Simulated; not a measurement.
# P6Cs2, r2SCAN: a self-consistent calculation at fixed positions

Program: an electronic-structure code (development build), plane waves with its own PAW datasets. The cell is a known structure type with other elements put in, at an estimated volume. It was generated, and needn't be a real material.

## Input

Lengths are in Å, energies in eV and positions fractional. Keys for the starting density, mixing and convergence are left out.

```yaml
crystal:
  lattice:
    - [4.782813, 3.789232, 0.0]
    - [4.782813, -3.789232, 0.0]
    - [2.354575, 0.0, -5.428095]
  atoms:
    - { symbol: P, position: [0.0105, 0.0105, 0.6906] }
    - { symbol: P, position: [0.9895, 0.9895, 0.3094] }
    - { symbol: Cs, position: [0.3382, 0.3382, 0.8523] }
    - { symbol: Cs, position: [0.6618, 0.6618, 0.1477] }
    - { symbol: P, position: [0.3964, 0.8844, 0.6795] }
    - { symbol: P, position: [0.1156, 0.6036, 0.3205] }
    - { symbol: P, position: [0.6036, 0.1156, 0.3205] }
    - { symbol: P, position: [0.8844, 0.3964, 0.6795] }
kpoints:
  mp_grid: { grid: [3, 3, 4], shift: [0.0, 0.0, 0.0] }
magnetization:
  spin_polarized: false
scf:
  occupations: { method: fermi_dirac }
  lower_state_search: "off"
hamiltonian:
  pseudopotentials: { kind: paw }
  xc: r2scan
basis:
  ecutwfc: 500
```

## Result

- Free energy: -15927.1226 eV per cell, -1990.8903 eV per atom (its zero depends on the PAW datasets)
- Energy extrapolated to zero smearing: -15927.0403 eV per cell
- Valence electrons: 48
- k-points at the start of the run: 14
- Spin: not polarised

Electrons near each atom are the smooth valence density's integral over a sphere (radii in Å: P 1.39, Cs 1.40). The spheres may overlap, only waves up to 11 Å⁻¹ are summed, and the values aren't ionic charges.

| Atom | Electrons |
|---|---|
| P 1 | 4.56 |
| P 2 | 4.56 |
| Cs 3 | 6.77 |
| Cs 4 | 6.77 |
| P 5 | 4.45 |
| P 6 | 4.45 |
| P 7 | 4.45 |
| P 8 | 4.45 |

Long-wave Fourier components of the smooth valence density, as its integral over the cell times exp(-iG·r), in electrons:

| h k l | d, Å | Re | Im |
|---|---|---|---|
| 0 1 0 | 5.736 | 0.30 | 0.00 |
| 1 0 0 | 5.736 | 0.30 | 0.00 |
| 0 0 1 | 5.428 | -1.42 | 0.00 |
| 0 1 1 | 4.582 | 1.86 | 0.00 |
| 1 0 1 | 4.582 | 1.86 | 0.00 |
| 1 1 0 | 4.388 | -0.96 | 0.00 |
| 1 1 1 | 4.366 | 0.28 | 0.00 |
| 1 -1 0 | 3.789 | 3.50 | 0.00 |
| 0 1 -1 | 3.513 | -9.37 | 0.00 |
| 1 0 -1 | 3.513 | -9.37 | 0.00 |
| 1 -1 1 | 3.107 | 5.75 | 0.00 |
| 1 -1 -1 | 3.107 | 5.75 | 0.00 |
| 1 2 1 | 2.910 | 2.76 | 0.00 |
| 2 1 1 | 2.910 | 2.76 | 0.00 |

This state isn't known to be the ground state.
